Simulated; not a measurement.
# Ag2InLi, a composed functional: a self-consistent calculation at fixed positions

Program: an electronic-structure code (development build), plane waves with its own PAW datasets. The cell matches entry 1509646 of the Crystallography Open Database, at 1.049 times its volume per atom.

## Input

Lengths are in Å, energies in eV and positions fractional. Keys for the starting density, mixing and convergence are left out.

```yaml
crystal:
  lattice:
    - [0.0, 3.337291, 3.337291]
    - [3.337291, 0.0, 3.337291]
    - [3.337291, 3.337291, 0.0]
  atoms:
    - { symbol: Ag, position: [0.25, 0.25, 0.25] }
    - { symbol: Ag, position: [0.75, 0.75, 0.75] }
    - { symbol: In, position: [0.0, 0.0, 0.0] }
    - { symbol: Li, position: [0.5, 0.5, 0.5] }
kpoints:
  mp_grid: { grid: [3, 3, 3], shift: [0, 0, 0] }
magnetization:
  spin_polarized: false
scf:
  occupations: { method: fermi_dirac }
hamiltonian:
  pseudopotentials: { kind: paw }
  xc:
    exchange: pbe
    correlation: pbe
    exx: [{ coeff: 0.366, omega: 0.895 }, { coeff: 0.086 }]
basis:
  ecutwfc: 420
```

## Result

The hybrid ran on the mesh above. Its free energy and density were then corrected to a 5×5×5 mesh, by adding the change that a PBE run showed between the two meshes.

- Free energy: -20998.4232 eV per cell, -5249.6058 eV per atom (its zero depends on the PAW datasets)
- Valence electrons: 54
- k-points at the start of the run: 4
- Spin: not polarised

Electrons near each atom are the smooth valence density's integral over a sphere (radii in Å: Ag 1.40, In 1.40, Li 1.40). The spheres may overlap, only waves up to 11 Å⁻¹ are summed, and the values aren't ionic charges.

| Atom | Electrons |
|---|---|
| Ag 1 | 18.07 |
| Ag 2 | 18.07 |
| In 3 | 11.48 |
| Li 4 | 2.66 |

Long-wave Fourier components of the smooth valence density, as its integral over the cell times exp(-iG·r), in electrons:

| h k l | d, Å | Re | Im |
|---|---|---|---|
| 0 0 1 | 3.854 | 6.98 | 0.00 |
| 0 1 0 | 3.854 | 6.98 | 0.00 |
| 1 0 0 | 3.854 | 6.98 | 0.00 |
| 1 1 1 | 3.854 | 6.98 | 0.00 |
| 0 1 1 | 3.337 | -17.0 | 0.00 |
| 1 0 1 | 3.337 | -17.0 | 0.00 |
| 1 1 0 | 3.337 | -17.0 | 0.00 |
| 0 1 -1 | 2.360 | 27.9 | 0.00 |
| 1 0 -1 | 2.360 | 27.9 | 0.00 |
| 1 1 2 | 2.360 | 27.9 | 0.00 |
| 1 2 1 | 2.360 | 27.9 | 0.00 |
| 1 -1 0 | 2.360 | 27.9 | 0.00 |
| 2 1 1 | 2.360 | 27.9 | 0.00 |
| 0 1 2 | 2.013 | 3.30 | 0.00 |

This state isn't known to be the ground state.
